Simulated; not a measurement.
# K3P3Na3, a composed functional: a self-consistent calculation at fixed positions

Program: an electronic-structure code (development build), plane waves with its own PAW datasets. The cell is a known structure type with other elements put in, at an estimated volume. It was generated, and needn't be a real material.

## Input

Lengths are in Å, energies in eV and positions fractional. Keys for the starting density, mixing and convergence are left out.

```yaml
crystal:
  lattice:
    - [3.976438, 6.887391, 0.0]
    - [-3.976438, 6.887391, 0.0]
    - [0.0, 0.0, 4.683583]
  atoms:
    - { symbol: K, position: [0.58525, 0.41475, 0.5] }
    - { symbol: K, position: [0.41475, 0.0, 0.5] }
    - { symbol: K, position: [0.0, 0.58525, 0.5] }
    - { symbol: P, position: [0.33333, 0.33334, 0.0] }
    - { symbol: P, position: [0.66667, 0.66666, 0.0] }
    - { symbol: Na, position: [0.238, 0.762, 0.0] }
    - { symbol: Na, position: [0.762, 0.0, 0.0] }
    - { symbol: Na, position: [0.0, 0.238, 0.0] }
    - { symbol: P, position: [0.0, 0.0, 0.5] }
kpoints:
  mp_grid: { grid: [2, 2, 2], shift: [0, 0, 0] }
magnetization:
  spin_polarized: false
scf:
  occupations: { method: fermi_dirac }
hamiltonian:
  pseudopotentials: { kind: paw }
  xc: { exchange: pbe, correlation: pbe, exx: { coeff: 0.116 } }
basis:
  ecutwfc: 420
```

## Result

The hybrid ran on the mesh above. Its free energy and density were then corrected to a 3×3×4 mesh, by adding the change that a PBE run showed between the two meshes.

- Free energy: -11342.9703 eV per cell, -1260.3300 eV per atom (its zero depends on the PAW datasets)
- Valence electrons: 69
- k-points at the start of the run: 4
- Spin: not polarised

Electrons near each atom are the smooth valence density's integral over a sphere (radii in Å: K 1.40, P 1.39, Na 1.40). The spheres may overlap, only waves up to 11 Å⁻¹ are summed, and the values aren't ionic charges.

| Atom | Electrons |
|---|---|
| K 1 | 7.85 |
| K 2 | 7.85 |
| K 3 | 7.85 |
| P 4 | 4.11 |
| P 5 | 4.11 |
| Na 6 | 8.26 |
| Na 7 | 8.26 |
| Na 8 | 8.26 |
| P 9 | 4.22 |

Long-wave Fourier components of the smooth valence density, as its integral over the cell times exp(-iG·r), in electrons:

| h k l | d, Å | Re | Im |
|---|---|---|---|
| 1 1 0 | 6.887 | 3.96 | 0.00 |
| 0 1 0 | 6.887 | 3.96 | 0.00 |
| 1 0 0 | 6.887 | 3.96 | 0.00 |
| 0 0 1 | 4.684 | 6.18 | 0.00 |
| 1 2 0 | 3.976 | -5.16 | 1.71 |
| 2 1 0 | 3.976 | -5.16 | -1.71 |
| 1 -1 0 | 3.976 | -5.16 | 1.71 |
| 1 1 1 | 3.873 | 7.02 | 0.00 |
| 1 1 -1 | 3.873 | 7.02 | 0.00 |
| 0 1 1 | 3.873 | 7.02 | 0.00 |
| 0 1 -1 | 3.873 | 7.02 | 0.00 |
| 1 0 1 | 3.873 | 7.02 | 0.00 |
| 1 0 -1 | 3.873 | 7.02 | 0.00 |
| 2 2 0 | 3.444 | 4.33 | 0.00 |

This state isn't known to be the ground state.
